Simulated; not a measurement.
# SiH4, r2SCAN: a self-consistent calculation at fixed positions

Program: an electronic-structure code (development build), plane waves with its own PAW datasets. The system is an isolated atom, molecule or cluster in a periodic box.

## Input

Lengths are in Å, energies in eV and positions fractional. Keys for the starting density, mixing and convergence are left out.

```yaml
crystal:
  lattice:
    - [13.817416, 0.0, 0.0]
    - [0.0, 13.917592, 0.0]
    - [0.0, 0.0, 14.005074]
  atoms:
    - { symbol: Si, position: [0.519535131, 0.503790217, 0.490383163] }
    - { symbol: H, position: [0.521912756, 0.575989034, 0.421362419] }
    - { symbol: H, position: [0.544803255, 0.549335722, 0.578637581] }
    - { symbol: H, position: [0.427085061, 0.47329645, 0.500131555] }
    - { symbol: H, position: [0.572914939, 0.424010966, 0.468196742] }
kpoints:
  mp_grid: { grid: [1, 1, 1], shift: [0.0, 0.0, 0.0] }
magnetization:
  spin_polarized: false
scf:
  occupations: { method: fermi_dirac, width: 0.0944 }
  lower_state_search: "off"
hamiltonian:
  pseudopotentials: { kind: paw }
  xc: r2scan
basis:
  ecutwfc: 500
```

## Result

- Free energy: -702.3207 eV per cell, -140.4641 eV per atom (its zero depends on the PAW datasets)
- Energy extrapolated to zero smearing: -702.3207 eV per cell
- Valence electrons: 8
- k-points at the start of the run: 1
- Spin: not polarised

Electrons near each atom are the smooth valence density's integral over a sphere (radii in Å: Si 1.40, H 0.66). The spheres may overlap, only waves up to 11 Å⁻¹ are summed, and the values aren't ionic charges.

| Atom | Electrons |
|---|---|
| Si 1 | 4.44 |
| H 2 | 0.79 |
| H 3 | 0.76 |
| H 4 | 0.82 |
| H 5 | 0.80 |

Long-wave Fourier components of the smooth valence density, as its integral over the cell times exp(-iG·r), in electrons:

| h k l | d, Å | Re | Im |
|---|---|---|---|
| 0 0 1 | 14.005 | -7.44 | -0.41 |
| 0 1 0 | 13.918 | -7.42 | 0.23 |
| 1 0 0 | 13.817 | -7.41 | 0.86 |
| 0 1 1 | 9.872 | 6.88 | 0.20 |
| 0 1 -1 | 9.872 | 6.91 | -0.48 |
| 1 0 1 | 9.836 | 6.93 | -0.37 |
| 1 0 -1 | 9.836 | 6.84 | -1.15 |
| 1 1 0 | 9.806 | 6.84 | -1.03 |
| 1 -1 0 | 9.806 | 6.90 | -0.47 |
| 1 1 1 | 8.033 | -6.40 | 0.47 |
| 1 1 -1 | 8.033 | -6.34 | 1.23 |
| 1 -1 1 | 8.033 | -6.44 | 0.21 |
| 1 -1 -1 | 8.033 | -6.37 | 0.75 |
| 0 0 2 | 7.003 | 5.95 | 0.74 |

This state isn't known to be the ground state.
